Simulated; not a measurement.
# Co2In6, PBEsol with spin-orbit coupling: a self-consistent calculation at fixed positions

Program: an electronic-structure code (development build), plane waves with its own PAW datasets. The cell is a known structure type with other elements put in, at an estimated volume. It was generated, and needn't be a real material.

## Input

Lengths are in Å, energies in eV and positions fractional. Keys for the starting density, mixing and convergence are left out.

```yaml
crystal:
  lattice:
    - [0.0, 4.416277, 0.0]
    - [4.416277, 0.0, 0.0]
    - [2.208138, 2.208138, -9.1109]
  atoms:
    - { symbol: Co, position: [0.11755, 0.11755, 0.7649] }
    - { symbol: Co, position: [0.88245, 0.88245, 0.2351] }
    - { symbol: In, position: [0.5, 0.0, 0.0] }
    - { symbol: In, position: [0.0, 0.5, 0.0] }
    - { symbol: In, position: [0.75, 0.25, 0.5] }
    - { symbol: In, position: [0.25, 0.75, 0.5] }
    - { symbol: In, position: [0.62872, 0.62872, 0.74256] }
    - { symbol: In, position: [0.37128, 0.37128, 0.25744] }
kpoints:
  mp_grid: { grid: [4, 4, 2], shift: [0.5, 0.5, 0.0] }
magnetization:
  noncollinear: true
  spin_orbit: true
scf:
  occupations: { method: fermi_dirac }
hamiltonian:
  pseudopotentials: { kind: paw_fr }
  xc: pbesol
basis:
  ecutwfc: 420
```

## Result

- Free energy: -43346.7446 eV per cell, -5418.3431 eV per atom (its zero depends on the PAW datasets)
- Energy extrapolated to zero smearing: -43346.5833 eV per cell
- Valence electrons: 112
- k-points at the start of the run: 12
- Spin: spinor wavefunctions, with every site's spin moment under 0.01 μB

Electrons near each atom are the smooth valence density's integral over a sphere (radii in Å: Co 1.39, In 1.40). The spheres may overlap, only waves up to 11 Å⁻¹ are summed, and the values aren't ionic charges.

| Atom | Electrons |
|---|---|
| Co 1 | 16.10 |
| Co 2 | 16.10 |
| In 3 | 11.45 |
| In 4 | 11.45 |
| In 5 | 11.44 |
| In 6 | 11.44 |
| In 7 | 11.42 |
| In 8 | 11.42 |

Long-wave Fourier components of the smooth valence density, as the integral over the cell of the density times exp(-iG·r), in electrons:

| h k l | d, Å | Re | Im |
|---|---|---|---|
| 0 0 1 | 9.111 | 1.94 | 0.00 |
| 0 0 2 | 4.556 | -9.04 | 0.00 |
| 0 1 1 | 4.292 | 8.18 | 0.00 |
| 1 0 1 | 4.292 | 8.18 | 0.00 |
| 0 1 0 | 4.292 | 8.17 | 0.00 |
| 1 0 0 | 4.292 | 8.17 | 0.00 |
| 0 1 -1 | 3.572 | -3.32 | 0.00 |
| 1 0 -1 | 3.572 | -3.32 | 0.00 |
| 0 1 2 | 3.572 | -3.32 | 0.00 |
| 1 0 2 | 3.572 | -3.32 | 0.00 |
| 1 1 1 | 3.123 | 10.1 | 0.00 |
| 1 -1 0 | 3.123 | 10.1 | 0.00 |
| 0 0 3 | 3.037 | -4.94 | 0.00 |
| 1 1 0 | 2.954 | 1.64 | 0.00 |

A later search on this cell and these settings reached a lower state, so the state above isn't the ground state.
